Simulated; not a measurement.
# IAs4O6K, PBE: a self-consistent calculation at fixed positions

Program: an electronic-structure code (development build), plane waves with its own PAW datasets. The cell is strained, with displaced atoms. It was generated, and needn't be a real material.

## Input

Lengths are in Å, energies in eV and positions fractional. Keys for the starting density, mixing and convergence are left out.

```yaml
crystal:
  lattice:
    - [2.685385, 4.756384, -0.096129]
    - [-2.701451, 4.765659, -0.037917]
    - [-0.101148, -0.134474, 9.268583]
  atoms:
    - { symbol: I, position: [0.028822, 0.975669, 0.996312] }
    - { symbol: As, position: [0.322767, 0.322724, 0.220711] }
    - { symbol: As, position: [0.688236, 0.659756, 0.200173] }
    - { symbol: As, position: [0.372594, 0.283272, 0.774203] }
    - { symbol: As, position: [0.681747, 0.667646, 0.780024] }
    - { symbol: O, position: [0.516577, 0.518089, 0.339244] }
    - { symbol: O, position: [0.51136, 0.983515, 0.321865] }
    - { symbol: O, position: [0.971985, 0.529192, 0.318415] }
    - { symbol: O, position: [0.999997, 0.485867, 0.686953] }
    - { symbol: O, position: [0.499329, 0.005463, 0.666288] }
    - { symbol: O, position: [0.529144, 0.487895, 0.668699] }
    - { symbol: K, position: [0.004442, 0.005547, 0.508436] }
kpoints:
  mp_grid: { grid: [4, 4, 2], shift: [0.0, 0.0, 0.0] }
magnetization:
  spin_polarized: false
scf:
  occupations: { method: fermi_dirac, width: 0.0783 }
  lower_state_search: "off"
hamiltonian:
  pseudopotentials: { kind: paw }
  xc: pbe
basis:
  ecutwfc: 420
```

## Result

- Free energy: -31878.3935 eV per cell, -2656.5328 eV per atom (its zero depends on the PAW datasets)
- Energy extrapolated to zero smearing: -31878.3935 eV per cell
- Valence electrons: 122
- k-points at the start of the run: 20
- Spin: not polarised

Electrons near each atom are the smooth valence density's integral over a sphere (radii in Å: I 1.40, As 1.40, O 0.95, K 1.40). The spheres may overlap, only waves up to 11 Å⁻¹ are summed, and the values aren't ionic charges.

| Atom | Electrons |
|---|---|
| I 1 | 15.09 |
| As 2 | 14.28 |
| As 3 | 14.83 |
| As 4 | 14.99 |
| As 5 | 14.84 |
| O 6 | 5.52 |
| O 7 | 5.68 |
| O 8 | 5.79 |
| O 9 | 5.76 |
| O 10 | 5.85 |
| O 11 | 5.64 |
| K 12 | 7.78 |

Long-wave Fourier components of the smooth valence density, as the integral over the cell of the density times exp(-iG·r), in electrons:

| h k l | d, Å | Re | Im |
|---|---|---|---|
| 0 0 1 | 9.264 | 3.31 | 1.30 |
| 1 1 0 | 4.760 | -19.0 | -3.10 |
| 0 1 0 | 4.695 | -11.1 | 0.94 |
| 1 0 0 | 4.680 | -14.4 | 2.93 |
| 0 0 2 | 4.632 | -41.9 | -3.31 |
| 1 1 -1 | 4.284 | 4.95 | -1.69 |
| 1 0 -1 | 4.234 | 8.95 | 1.34 |
| 0 1 1 | 4.196 | 9.57 | 6.09 |
| 1 1 1 | 4.185 | 3.85 | 0.78 |
| 0 1 -1 | 4.180 | 3.26 | -0.19 |
| 1 0 1 | 4.123 | 6.26 | -3.91 |
| 1 1 -2 | 3.368 | 47.1 | -3.01 |
| 1 0 -2 | 3.348 | 37.8 | -4.56 |
| 0 1 2 | 3.306 | 36.6 | 5.49 |

This state isn't known to be the ground state.
